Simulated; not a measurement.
# Mo2Zn2Sr4O11N, a composed functional: a self-consistent calculation at fixed positions

Program: an electronic-structure code (development build), plane waves with its own PAW datasets. The cell is a crystal's, with a point defect. It was generated, and needn't be a real material.

## Input

Lengths are in Å, energies in eV and positions fractional. Keys for the starting density, mixing and convergence are left out.

```yaml
crystal:
  lattice:
    - [-4.009066, -0.106812, 3.833232]
    - [4.195632, -0.134687, 4.019799]
    - [-0.027875, 8.035486, -0.241499]
  atoms:
    - { symbol: Mo, position: [0.986031, 0.003139, 0.988521] }
    - { symbol: Mo, position: [0.484538, 0.488581, 0.510362] }
    - { symbol: Zn, position: [0.025378, 0.004764, 0.495243] }
    - { symbol: Zn, position: [0.498667, 0.506597, 0.004786] }
    - { symbol: Sr, position: [0.010359, 0.488934, 0.228622] }
    - { symbol: Sr, position: [0.476944, 0.991003, 0.747318] }
    - { symbol: Sr, position: [0.991164, 0.493651, 0.753849] }
    - { symbol: Sr, position: [0.509185, 0.986585, 0.25357] }
    - { symbol: O, position: [0.253169, 0.750993, 0.48964] }
    - { symbol: O, position: [0.744687, 0.257279, 0.999279] }
    - { symbol: O, position: [0.954869, 0.022111, 0.257955] }
    - { symbol: O, position: [0.505968, 0.513522, 0.73842] }
    - { symbol: O, position: [0.269101, 0.742916, 0.019003] }
    - { symbol: O, position: [0.73071, 0.27519, 0.464898] }
    - { symbol: O, position: [0.982297, 0.005161, 0.751589] }
    - { symbol: O, position: [0.510145, 0.490199, 0.264967] }
    - { symbol: O, position: [0.260162, 0.226288, 0.989559] }
    - { symbol: O, position: [0.740987, 0.761434, 0.486281] }
    - { symbol: O, position: [0.266042, 0.247422, 0.480533] }
    - { symbol: "N", position: [0.757258, 0.730314, 0.992441] }
kpoints:
  mp_grid: { grid: [3, 3, 3], shift: [0.5, 0.0, 0.0] }
magnetization:
  spin_polarized: false
scf:
  occupations: { method: gaussian, width: 0.1064 }
  lower_state_search: "off"
hamiltonian:
  pseudopotentials: { kind: paw }
  xc: { exchange: { slater: 0.84, rpw86: 0.16 }, correlation: pbesol }
basis:
  ecutwfc: 420
```

## Result

- Free energy: -36368.1810 eV per cell, -1818.4091 eV per atom (its zero depends on the PAW datasets)
- Energy extrapolated to zero smearing: -36368.1501 eV per cell
- Valence electrons: 163
- k-points at the start of the run: 14
- Spin: not polarised

Electrons near each atom are the smooth valence density's integral over a sphere (radii in Å: Mo 1.40, Zn 1.40, Sr 1.40, O 0.95, N 1.02). The spheres may overlap, only waves up to 11 Å⁻¹ are summed, and the values aren't ionic charges.

| Atom | Electrons |
|---|---|
| Mo 1 | 13.08 |
| Mo 2 | 13.76 |
| Zn 3 | 12.04 |
| Zn 4 | 12.16 |
| Sr 5 | 8.02 |
| Sr 6 | 8.02 |
| Sr 7 | 7.99 |
| Sr 8 | 8.06 |
| O 9 | 5.62 |
| O 10 | 5.59 |
| O 11 | 5.58 |
| O 12 | 5.69 |
| O 13 | 5.57 |
| O 14 | 5.61 |
| O 15 | 5.64 |
| O 16 | 5.61 |
| O 17 | 5.63 |
| O 18 | 5.56 |
| O 19 | 5.74 |
| N 20 | 4.74 |

Long-wave Fourier components of the smooth valence density, as its integral over the cell times exp(-iG·r), in electrons:

| h k l | d, Å | Re | Im |
|---|---|---|---|
| 0 0 1 | 8.024 | -1.01 | -1.99 |
| 0 1 0 | 5.800 | -0.53 | -2.30 |
| 1 0 0 | 5.538 | -2.95 | -0.71 |
| 0 1 -1 | 4.812 | 1.72 | -0.38 |
| 1 0 -1 | 4.645 | 1.65 | 1.63 |
| 0 1 1 | 4.597 | -1.50 | 0.18 |
| 1 0 1 | 4.476 | 4.74 | 2.97 |
| 1 -1 0 | 4.099 | 32.5 | 1.45 |
| 0 0 2 | 4.012 | 32.3 | 4.61 |
| 1 1 0 | 3.918 | 34.6 | -2.33 |
| 1 -1 1 | 3.657 | -0.52 | 4.74 |
| 1 -1 -1 | 3.643 | -5.38 | -0.06 |
| 1 1 -1 | 3.608 | -2.55 | -0.01 |
| 1 1 1 | 3.440 | 1.85 | -1.46 |

This state isn't known to be the ground state.
